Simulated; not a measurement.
# GeO3K, LC-ωPBE: a self-consistent calculation at fixed positions

Program: an electronic-structure code (development build), plane waves with its own PAW datasets. The cell is a known structure type with other elements put in, at an estimated volume. It was generated, and needn't be a real material.

## Input

Lengths are in Å, energies in eV and positions fractional. Keys for the starting density, mixing and convergence are left out.

```yaml
crystal:
  lattice:
    - [2.87269, 1.658544, 2.393818]
    - [-2.87269, 1.658544, 2.393818]
    - [0.0, -3.317097, 2.393818]
  atoms:
    - { symbol: Ge, position: [0.5, 0.5, 0.5] }
    - { symbol: O, position: [0.5442, 0.1072, 0.5442] }
    - { symbol: O, position: [0.5442, 0.5442, 0.1072] }
    - { symbol: O, position: [0.1072, 0.5442, 0.5442] }
    - { symbol: K, position: [0.0093, 0.0093, 0.0093] }
kpoints:
  mp_grid: { grid: [3, 3, 3], shift: [0, 0, 0] }
magnetization:
  spin_polarized: false
scf:
  occupations: { method: fermi_dirac, width: 0.0426 }
hamiltonian:
  pseudopotentials: { kind: paw }
  xc: lc_wpbe
basis:
  ecutwfc: 420
```

## Result

The hybrid ran on the mesh above. Its free energy and density were then corrected to a 5×5×5 mesh, by adding the change that a PBE run showed between the two meshes.

- Free energy: -7535.0789 eV per cell, -1507.0158 eV per atom (its zero depends on the PAW datasets)
- Valence electrons: 41
- k-points at the start of the run: 6
- Spin: not polarised

Electrons near each atom are the smooth valence density's integral over a sphere (radii in Å: Ge 1.40, O 0.95, K 1.40). The spheres may overlap, only waves up to 11 Å⁻¹ are summed, and the values aren't ionic charges.

| Atom | Electrons |
|---|---|
| Ge 1 | 15.66 |
| O 2 | 5.76 |
| O 3 | 5.76 |
| O 4 | 5.76 |
| K 5 | 7.86 |

Long-wave Fourier components of the smooth valence density, as its integral over the cell times exp(-iG·r), in electrons:

| h k l | d, Å | Re | Im |
|---|---|---|---|
| 0 1 0 | 4.090 | -10.4 | -0.83 |
| 0 0 1 | 4.090 | -10.4 | -0.83 |
| 1 0 0 | 4.090 | -10.4 | -0.83 |
| 0 1 1 | 2.912 | 12.8 | 4.47 |
| 1 1 0 | 2.912 | 12.8 | 4.47 |
| 1 0 1 | 2.912 | 12.8 | 4.47 |
| 0 1 -1 | 2.873 | 10.3 | 0.00 |
| 1 0 -1 | 2.873 | 10.3 | 0.00 |
| 1 -1 0 | 2.873 | 10.3 | 0.00 |
| 1 1 1 | 2.394 | -0.82 | -11.3 |
| 1 1 -1 | 2.351 | 5.04 | -4.49 |
| 1 -1 1 | 2.351 | 5.04 | -4.49 |
| 1 -1 -1 | 2.351 | 5.04 | 4.49 |
| 0 2 0 | 2.045 | 16.5 | -6.63 |

This state isn't known to be the ground state.
